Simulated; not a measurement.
# O6Ni4F, PBE: a self-consistent calculation at fixed positions

Program: an electronic-structure code (development build), plane waves with its own PAW datasets. The cell is a crystal's, with a point defect. It was generated, and needn't be a real material.

## Input

Lengths are in Å, energies in eV and positions fractional. Keys for the starting density, mixing and convergence are left out.

```yaml
crystal:
  lattice:
    - [-0.034531, -0.02052, 3.521559]
    - [-0.023831, -4.891143, 1.788902]
    - [5.880503, 0.018265, -1.818483]
  atoms:
    - { symbol: O, position: [0.832984, 0.990637, 0.000223] }
    - { symbol: O, position: [0.572888, 0.505098, 0.506437] }
    - { symbol: O, position: [0.933923, 0.536274, 0.16993] }
    - { symbol: O, position: [0.309624, 0.474538, 0.838041] }
    - { symbol: O, position: [0.523678, 0.027369, 0.34023] }
    - { symbol: O, position: [0.238154, 0.959977, 0.65939] }
    - { symbol: Ni, position: [0.58929, 0.737726, 0.90044], spin: 2.0 }
    - { symbol: Ni, position: [0.417694, 0.281328, 0.081281], spin: 2.0 }
    - { symbol: Ni, position: [0.45735, 0.233901, 0.600227], spin: 2.0 }
    - { symbol: Ni, position: [0.06108, 0.773734, 0.413442], spin: 2.0 }
    - { symbol: F, position: [0.329552, 0.837009, 0.166774] }
kpoints:
  mp_grid: { grid: [6, 4, 3], shift: [0.0, 0.0, 0.5] }
magnetization:
  spin_polarized: true
scf:
  occupations: { method: fermi_dirac }
hamiltonian:
  pseudopotentials: { kind: paw }
  xc: pbe
total_charge: -1
basis:
  ecutwfc: 420
```

## Result

- Free energy: -27544.8884 eV per cell, -2504.0808 eV per atom (its zero depends on the PAW datasets)
- Energy extrapolated to zero smearing: -27544.7332 eV per cell
- Valence electrons: 116
- k-points at the start of the run: 38
- Spin: collinear
- Total spin moment of the cell: about 1.7 μB

Electrons near each atom are the smooth valence density's integral over a sphere (radii in Å: O 0.95, Ni 1.38, F 0.96). The spheres may overlap, only waves up to 11 Å⁻¹ are summed, and the values aren't ionic charges. The spin moments are the program's own, from other spheres that don't overlap.

| Atom | Electrons | Spin moment, μB |
|---|---|---|
| O 1 | 5.70 | 0.17 |
| O 2 | 5.67 | 0.09 |
| O 3 | 5.69 | 0.05 |
| O 4 | 5.73 | 0.04 |
| O 5 | 5.75 | -0.01 |
| O 6 | 5.75 | 0.05 |
| Ni 7 | 18.87 | 0.39 |
| Ni 8 | 18.47 | 0.19 |
| Ni 9 | 18.50 | 0.24 |
| Ni 10 | 18.97 | 0.23 |
| F 11 | 6.81 | 0.09 |

Long-wave Fourier components of the smooth valence density, as its integral over the cell times exp(-iG·r), in electrons:

| h k l | d, Å | Re | Im |
|---|---|---|---|
| 0 0 1 | 5.862 | 3.14 | -2.70 |
| 0 1 0 | 4.881 | 2.68 | 6.74 |
| 0 1 -1 | 3.756 | -9.88 | 3.38 |
| 0 1 1 | 3.746 | -0.45 | -1.02 |
| 1 1 -1 | 3.215 | -20.4 | -10.9 |
| 1 0 -1 | 3.191 | -9.07 | 22.1 |
| 1 1 0 | 3.182 | -6.27 | 23.6 |
| 1 0 0 | 3.162 | -30.2 | -13.3 |
| 0 0 2 | 2.931 | 19.6 | -4.38 |
| 1 1 -2 | 2.557 | -5.43 | 9.75 |
| 1 0 -2 | 2.543 | 5.91 | -10.0 |
| 0 1 -2 | 2.516 | 37.1 | -2.13 |
| 0 1 2 | 2.510 | -39.0 | -2.98 |
| 1 1 1 | 2.508 | -2.80 | -12.0 |

This state isn't known to be the ground state.
